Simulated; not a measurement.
# Rb2PtF6, a composed functional: a self-consistent calculation at fixed positions

Program: an electronic-structure code (development build), plane waves with its own PAW datasets. The cell is a known structure type with other elements put in, at an estimated volume. It was generated, and needn't be a real material.

## Input

Lengths are in Å, energies in eV and positions fractional. Keys for the starting density, mixing and convergence are left out.

```yaml
crystal:
  lattice:
    - [0.0, 4.249357, 4.249357]
    - [4.249357, 0.0, 4.249357]
    - [4.249357, 4.249357, 0.0]
  atoms:
    - { symbol: Rb, position: [0.25, 0.25, 0.25] }
    - { symbol: Rb, position: [0.75, 0.75, 0.75] }
    - { symbol: Pt, position: [0.0, 0.0, 0.0] }
    - { symbol: F, position: [0.76082, 0.23918, 0.23918] }
    - { symbol: F, position: [0.23918, 0.76082, 0.23918] }
    - { symbol: F, position: [0.23918, 0.76082, 0.76082] }
    - { symbol: F, position: [0.76082, 0.23918, 0.76082] }
    - { symbol: F, position: [0.23918, 0.23918, 0.76082] }
    - { symbol: F, position: [0.76082, 0.76082, 0.23918] }
kpoints:
  mp_grid: { grid: [4, 4, 4], shift: [0.0, 0.0, 0.0] }
magnetization:
  spin_polarized: false
scf:
  occupations: { method: fermi_dirac, width: 0.0248 }
  lower_state_search: "off"
hamiltonian:
  pseudopotentials: { kind: paw }
  xc: { exchange: r2scan, correlation: pbe }
basis:
  ecutwfc: 500
```

## Result

- Free energy: -23952.4451 eV per cell, -2661.3828 eV per atom (its zero depends on the PAW datasets)
- Energy extrapolated to zero smearing: -23952.4451 eV per cell
- Valence electrons: 78
- k-points at the start of the run: 8
- Spin: not polarised

Electrons near each atom are the smooth valence density's integral over a sphere (radii in Å: Rb 1.40, Pt 1.40, F 0.96). The spheres may overlap, only waves up to 11 Å⁻¹ are summed, and the values aren't ionic charges.

| Atom | Electrons |
|---|---|
| Rb 1 | 7.46 |
| Rb 2 | 7.46 |
| Pt 3 | 16.99 |
| F 4 | 6.69 |
| F 5 | 6.69 |
| F 6 | 6.69 |
| F 7 | 6.69 |
| F 8 | 6.69 |
| F 9 | 6.69 |

Long-wave Fourier components of the smooth valence density, as the integral over the cell of the density times exp(-iG·r), in electrons:

| h k l | d, Å | Re | Im |
|---|---|---|---|
| 0 0 1 | 4.907 | 16.9 | 0.00 |
| 0 1 0 | 4.907 | 16.9 | 0.00 |
| 1 0 0 | 4.907 | 16.9 | 0.00 |
| 1 1 1 | 4.907 | 16.9 | 0.00 |
| 0 1 1 | 4.249 | 14.3 | 0.00 |
| 1 0 1 | 4.249 | 14.3 | 0.00 |
| 1 1 0 | 4.249 | 14.3 | 0.00 |
| 0 1 -1 | 3.005 | 8.16 | 0.00 |
| 1 0 -1 | 3.005 | 8.16 | 0.00 |
| 1 1 2 | 3.005 | 8.16 | 0.00 |
| 1 -1 0 | 3.005 | 8.16 | 0.00 |
| 1 2 1 | 3.005 | 8.16 | 0.00 |
| 2 1 1 | 3.005 | 8.16 | 0.00 |
| 1 1 -1 | 2.562 | 8.39 | 0.00 |

This state isn't known to be the ground state.
